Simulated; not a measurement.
# CuO2B, PBEsol: a self-consistent calculation at fixed positions

Program: an electronic-structure code (development build), plane waves with its own PAW datasets. The cell is a known structure type with other elements put in, then strained and with its atoms displaced. It was generated, and needn't be a real material.

## Input

Lengths are in Å, energies in eV and positions fractional. Keys for the starting density, mixing and convergence are left out.

```yaml
crystal:
  lattice:
    - [2.738948, 0.00706, 0.031735]
    - [-1.36336, 2.471361, -0.030195]
    - [0.056761, -1.681638, 5.309944]
  atoms:
    - { symbol: Cu, position: [0.013178, 0.021507, 0.98636] }
    - { symbol: O, position: [0.099121, 0.208805, 0.326738] }
    - { symbol: O, position: [0.910163, 0.783684, 0.660783] }
    - { symbol: B, position: [0.528018, 0.996615, 0.509101] }
kpoints:
  mp_grid: { grid: [7, 8, 4], shift: [0.5, 0.5, 0.0] }
magnetization:
  spin_polarized: false
scf:
  occupations: { method: fermi_dirac }
  lower_state_search: "off"
hamiltonian:
  pseudopotentials: { kind: paw }
  xc: pbesol
basis:
  ecutwfc: 420
```

## Result

- Free energy: -7861.1113 eV per cell, -1965.2778 eV per atom (its zero depends on the PAW datasets)
- Energy extrapolated to zero smearing: -7861.1113 eV per cell
- Valence electrons: 34
- k-points at the start of the run: 112
- Spin: not polarised

Electrons near each atom are the smooth valence density's integral over a sphere (radii in Å: Cu 1.40, O 0.95, B 1.15). The spheres may overlap, only waves up to 11 Å⁻¹ are summed, and the values aren't ionic charges.

| Atom | Electrons |
|---|---|
| Cu 1 | 19.46 |
| O 2 | 5.68 |
| O 3 | 5.77 |
| B 4 | 2.69 |

Long-wave Fourier components of the smooth valence density, as the integral over the cell of the density times exp(-iG·r), in electrons:

| h k l | d, Å | Re | Im |
|---|---|---|---|
| 0 0 1 | 5.299 | 9.65 | 1.33 |
| 0 0 2 | 2.650 | 10.4 | 1.99 |
| 0 1 -1 | 2.450 | 17.5 | -2.99 |
| 1 0 0 | 2.380 | 18.2 | -1.12 |
| 1 -1 0 | 2.355 | 17.4 | 0.50 |
| 0 1 0 | 2.355 | 14.9 | -1.64 |
| 1 -1 1 | 2.306 | 14.6 | 1.57 |
| 1 0 -1 | 2.290 | 13.4 | -2.21 |
| 0 1 -2 | 2.112 | 5.58 | -3.19 |
| 1 0 1 | 2.069 | 6.45 | -0.10 |
| 1 -1 -1 | 2.026 | 6.08 | 0.06 |
| 0 1 1 | 1.942 | 5.31 | -0.88 |
| 1 -1 2 | 1.935 | 5.09 | 2.43 |
| 1 0 -2 | 1.903 | 5.32 | -2.19 |

This state isn't known to be the ground state.
